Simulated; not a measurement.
# BaMoP2O8, a composed functional: a self-consistent calculation at fixed positions

Program: an electronic-structure code (development build), plane waves with its own PAW datasets. The cell is strained, with displaced atoms. It was generated, and needn't be a real material.

## Input

Lengths are in Å, energies in eV and positions fractional. Keys for the starting density, mixing and convergence are left out.

```yaml
crystal:
  lattice:
    - [4.115444, 2.641197, 0.004266]
    - [4.111298, -2.634745, 0.001266]
    - [0.647041, -0.003918, -7.80443]
  atoms:
    - { symbol: Ba, position: [0.97405, 0.002928, 0.006067] }
    - { symbol: Mo, position: [0.98673, 0.998347, 0.499985] }
    - { symbol: P, position: [0.640571, 0.619434, 0.694727] }
    - { symbol: P, position: [0.380962, 0.364822, 0.278139] }
    - { symbol: O, position: [0.267547, 0.790186, 0.697942] }
    - { symbol: O, position: [0.238982, 0.709598, 0.314812] }
    - { symbol: O, position: [0.717049, 0.243693, 0.326223] }
    - { symbol: O, position: [0.779867, 0.278236, 0.682683] }
    - { symbol: O, position: [0.744648, 0.766689, 0.571271] }
    - { symbol: O, position: [0.252597, 0.253029, 0.438111] }
    - { symbol: O, position: [0.68911, 0.688395, 0.901077] }
    - { symbol: O, position: [0.29064, 0.318092, 0.110001] }
kpoints:
  mp_grid: { grid: [4, 4, 3], shift: [0.0, 0.5, 0.5] }
magnetization:
  spin_polarized: false
scf:
  occupations: { method: fermi_dirac }
  lower_state_search: "off"
hamiltonian:
  pseudopotentials: { kind: paw }
  xc: { exchange: rpw86, correlation: none }
basis:
  ecutwfc: 420
```

## Result

- Free energy: -16895.0937 eV per cell, -1407.9245 eV per atom (its zero depends on the PAW datasets)
- Energy extrapolated to zero smearing: -16894.9492 eV per cell
- Valence electrons: 82
- k-points at the start of the run: 24
- Spin: not polarised

Electrons near each atom are the smooth valence density's integral over a sphere (radii in Å: Ba 1.40, Mo 1.40, P 1.39, O 0.95). The spheres may overlap, only waves up to 11 Å⁻¹ are summed, and the values aren't ionic charges.

| Atom | Electrons |
|---|---|
| Ba 1 | 7.31 |
| Mo 2 | 12.97 |
| P 3 | 9.53 |
| P 4 | 9.84 |
| O 5 | 5.83 |
| O 6 | 5.92 |
| O 7 | 5.97 |
| O 8 | 5.99 |
| O 9 | 6.17 |
| O 10 | 5.93 |
| O 11 | 5.69 |
| O 12 | 5.91 |

Long-wave Fourier components of the smooth valence density, as its integral over the cell times exp(-iG·r), in electrons:

| h k l | d, Å | Re | Im |
|---|---|---|---|
| 0 0 1 | 7.805 | -16.9 | -0.16 |
| 1 0 0 | 4.440 | 8.02 | 1.53 |
| 0 1 0 | 4.433 | 7.45 | -0.34 |
| 1 1 0 | 4.099 | 15.9 | 1.07 |
| 1 0 1 | 3.933 | -19.2 | -0.07 |
| 0 1 1 | 3.932 | -20.0 | 2.52 |
| 0 0 2 | 3.902 | 5.96 | -0.58 |
| 1 0 -1 | 3.789 | 7.49 | -1.40 |
| 0 1 -1 | 3.782 | 6.36 | -0.67 |
| 1 1 1 | 3.758 | 5.58 | -0.76 |
| 1 1 -1 | 3.513 | -21.8 | -0.49 |
| 0 1 2 | 2.997 | 11.8 | -1.38 |
| 1 0 2 | 2.996 | 11.6 | 1.29 |
| 1 1 2 | 2.950 | -7.99 | 2.94 |

This state isn't known to be the ground state.
